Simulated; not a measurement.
# Zr2Br2, PBEsol: a self-consistent calculation at fixed positions

Program: an electronic-structure code (development build), plane waves with its own PAW datasets. The cell is a known structure type with other elements put in, at an estimated volume, with no exact symmetry. It was generated, and needn't be a real material.

## Input

Lengths are in Å, energies in eV and positions fractional. Keys for the starting density, mixing and convergence are left out.

```yaml
crystal:
  lattice:
    - [3.58647562, 0.1073428, 0.11702907]
    - [-1.70027589, 2.89864093, -0.10977641]
    - [-1.44965716, 0.77232664, 9.91535137]
  atoms:
    - { symbol: Zr, position: [0.103338, 0.721244, 0.618963] }
    - { symbol: Zr, position: [0.766991, 0.189192, 0.347986] }
    - { symbol: Br, position: [0.44405, 0.741597, 0.166711] }
    - { symbol: Br, position: [0.692586, 0.423289, 0.84557] }
kpoints:
  mp_grid: { grid: [6, 6, 2], shift: [0.5, 0.0, 0.0] }
magnetization:
  spin_polarized: false
scf:
  occupations: { method: fermi_dirac }
  lower_state_search: "off"
hamiltonian:
  pseudopotentials: { kind: paw }
  xc: pbesol
basis:
  ecutwfc: 420
```

## Result

- Free energy: -13732.4223 eV per cell, -3433.1056 eV per atom (its zero depends on the PAW datasets)
- Energy extrapolated to zero smearing: -13732.3875 eV per cell
- Valence electrons: 38
- k-points at the start of the run: 36
- Spin: not polarised

Electrons near each atom are the smooth valence density's integral over a sphere (radii in Å: Zr 1.40, Br 1.40). The spheres may overlap, only waves up to 11 Å⁻¹ are summed, and the values aren't ionic charges.

| Atom | Electrons |
|---|---|
| Zr 1 | 9.81 |
| Zr 2 | 10.07 |
| Br 3 | 6.29 |
| Br 4 | 6.06 |

Long-wave Fourier components of the smooth valence density, as its integral over the cell times exp(-iG·r), in electrons:

| h k l | d, Å | Re | Im |
|---|---|---|---|
| 0 0 1 | 9.970 | -7.72 | -1.76 |
| 0 0 2 | 4.985 | -6.45 | 0.04 |
| 0 0 3 | 3.324 | 3.58 | 4.14 |
| 1 0 0 | 3.141 | 1.63 | 4.35 |
| 1 0 -1 | 3.055 | -9.94 | -4.04 |
| 1 -1 0 | 2.959 | -10.5 | -1.25 |
| 0 1 0 | 2.943 | -1.35 | 1.82 |
| 1 0 1 | 2.941 | -1.54 | 4.23 |
| 1 -1 -1 | 2.939 | -3.88 | -0.66 |
| 0 1 1 | 2.872 | -6.45 | -4.62 |
| 0 1 -1 | 2.776 | 2.71 | 3.60 |
| 1 -1 1 | 2.745 | 13.3 | 2.53 |
| 1 0 -2 | 2.742 | 12.3 | 0.03 |
| 1 -1 -2 | 2.698 | 3.41 | -1.14 |

This state isn't known to be the ground state.
